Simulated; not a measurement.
# Ce2Ir6Si4, a composed functional: a self-consistent calculation at fixed positions

Program: an electronic-structure code (development build), plane waves with its own PAW datasets. The cell is strained, with displaced atoms. It was generated, and needn't be a real material.

## Input

Lengths are in Å, energies in eV and positions fractional. Keys for the starting density, mixing and convergence are left out.

```yaml
crystal:
  lattice:
    - [-0.085389, -0.105607, 5.537544]
    - [3.777682, -4.89019, 2.805806]
    - [3.904964, 4.921096, -2.91531]
  atoms:
    - { symbol: Ce, position: [0.947559, 0.759124, 0.235132] }
    - { symbol: Ce, position: [0.050898, 0.236769, 0.739293] }
    - { symbol: Ir, position: [0.000206, 0.293972, 0.294113] }
    - { symbol: Ir, position: [0.549109, 0.195399, 0.236347] }
    - { symbol: Ir, position: [0.990374, 0.72992, 0.720322] }
    - { symbol: Ir, position: [0.505615, 0.789076, 0.791281] }
    - { symbol: Ir, position: [0.478324, 0.017671, 0.534736] }
    - { symbol: Ir, position: [0.478765, 0.521595, 0.032628] }
    - { symbol: Si, position: [0.27179, 0.963366, 0.083194] }
    - { symbol: Si, position: [0.638539, 0.574478, 0.460326] }
    - { symbol: Si, position: [0.7309, 0.068774, 0.922896] }
    - { symbol: Si, position: [0.377073, 0.415447, 0.560339] }
kpoints:
  mp_grid: { grid: [4, 3, 3], shift: [0.0, 0.0, 0.5] }
magnetization:
  spin_polarized: false
scf:
  occupations: { method: fermi_dirac, width: 0.0531 }
  lower_state_search: "off"
hamiltonian:
  pseudopotentials: { kind: paw }
  xc: { exchange: { rpbe: 0.68, slater: 0.32 }, correlation: lda }
basis:
  ecutwfc: 420
```

## Result

- Free energy: -87214.0740 eV per cell, -7267.8395 eV per atom (its zero depends on the PAW datasets)
- Energy extrapolated to zero smearing: -87213.9954 eV per cell
- Valence electrons: 142
- k-points at the start of the run: 19
- Spin: not polarised

Electrons near each atom are the smooth valence density's integral over a sphere (radii in Å: Ce 1.40, Ir 1.40, Si 1.40). The spheres may overlap, only waves up to 11 Å⁻¹ are summed, and the values aren't ionic charges.

| Atom | Electrons |
|---|---|
| Ce 1 | 9.37 |
| Ce 2 | 9.39 |
| Ir 3 | 16.28 |
| Ir 4 | 16.27 |
| Ir 5 | 16.22 |
| Ir 6 | 16.24 |
| Ir 7 | 16.21 |
| Ir 8 | 15.95 |
| Si 9 | 3.89 |
| Si 10 | 3.97 |
| Si 11 | 4.01 |
| Si 12 | 3.84 |

Long-wave Fourier components of the smooth valence density, as its integral over the cell times exp(-iG·r), in electrons:

| h k l | d, Å | Re | Im |
|---|---|---|---|
| 0 0 1 | 6.043 | -1.89 | 0.35 |
| 0 1 0 | 5.999 | 4.39 | 0.53 |
| 1 1 -1 | 4.886 | 14.8 | 7.85 |
| 0 1 -1 | 4.850 | 17.7 | 1.61 |
| 1 0 0 | 4.730 | -15.2 | 1.98 |
| 1 0 -1 | 4.553 | -14.6 | 0.89 |
| 1 1 0 | 4.428 | -12.0 | 0.26 |
| 0 1 1 | 3.840 | -46.6 | 12.2 |
| 1 1 -2 | 3.380 | -4.82 | -1.70 |
| 1 2 -1 | 3.313 | -7.89 | 0.28 |
| 1 -1 0 | 3.262 | -7.06 | 1.46 |
| 1 0 1 | 3.229 | -2.26 | 0.26 |
| 1 0 -2 | 3.064 | -25.0 | -11.6 |
| 0 0 2 | 3.022 | -24.4 | -5.25 |

This state isn't known to be the ground state.
